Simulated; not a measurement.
# Ni2Si2Np, PBE: a self-consistent calculation at fixed positions

Program: an electronic-structure code (development build), plane waves with its own PAW datasets. The cell matches entry 1538026 of the Crystallography Open Database, at 1.020 times its volume per atom.

## Input

Lengths are in Å, energies in eV and positions fractional. Keys for the starting density, mixing and convergence are left out.

```yaml
crystal:
  lattice:
    - [-1.98043935, 1.98043935, 4.76412678]
    - [1.98043935, -1.98043935, 4.76412678]
    - [1.98043935, 1.98043935, -4.76412678]
  atoms:
    - { symbol: Ni, position: [0.75, 0.25, 0.5] }
    - { symbol: Ni, position: [0.25, 0.75, 0.5] }
    - { symbol: Si, position: [0.375, 0.375, 0.0] }
    - { symbol: Si, position: [0.625, 0.625, 0.0] }
    - { symbol: Np, position: [0.0, 0.0, 0.0] }
kpoints:
  mp_grid: { grid: [5, 5, 6], shift: [0.5, 0.5, 0.0] }
magnetization:
  spin_polarized: true
scf:
  occupations: { method: fermi_dirac }
hamiltonian:
  pseudopotentials: { kind: paw }
  xc: pbe
basis:
  ecutwfc: 420
```

## Result

- Free energy: -27518.6692 eV per cell, -5503.7338 eV per atom (its zero depends on the PAW datasets)
- Energy extrapolated to zero smearing: -27518.5191 eV per cell
- Valence electrons: 59
- k-points at the start of the run: 48
- Spin: collinear
- Total spin moment of the cell: about 3.6 μB

Electrons near each atom are the smooth valence density's integral over a sphere (radii in Å: Ni 1.38, Si 1.40, Np 1.40). The spheres may overlap, only waves up to 11 Å⁻¹ are summed, and the values aren't ionic charges. The spin moments are the program's own, from other spheres that don't overlap.

| Atom | Electrons | Spin moment, μB |
|---|---|---|
| Ni 1 | 18.03 | 0.03 |
| Ni 2 | 18.03 | 0.03 |
| Si 3 | 3.82 | -0.02 |
| Si 4 | 3.82 | -0.02 |
| Np 5 | 12.09 | 3.30 |

Long-wave Fourier components of the smooth valence density, as the integral over the cell of the density times exp(-iG·r), in electrons:

| h k l | d, Å | Re | Im |
|---|---|---|---|
| 1 1 -1 | 4.764 | -21.4 | 0.00 |
| 1 0 -1 | 3.658 | 5.87 | 0.00 |
| 0 1 0 | 3.658 | 5.87 | 0.00 |
| 0 1 -1 | 3.658 | 5.87 | 0.00 |
| 1 0 0 | 3.658 | 5.87 | 0.00 |
| 1 -1 0 | 2.801 | -18.8 | 0.00 |
| 0 0 1 | 2.801 | -18.8 | 0.00 |
| 2 1 -2 | 2.478 | 5.45 | 0.00 |
| 1 2 -2 | 2.478 | 5.45 | 0.00 |
| 1 2 -1 | 2.478 | 5.45 | 0.00 |
| 2 1 -1 | 2.478 | 5.45 | 0.00 |
| 1 1 -2 | 2.414 | 28.5 | 0.00 |
| 2 0 -1 | 2.414 | 28.5 | 0.00 |
| 0 2 -1 | 2.414 | 28.5 | 0.00 |

This state isn't known to be the ground state. An open f shell has many self-consistent states, and a run often ends in a higher one.
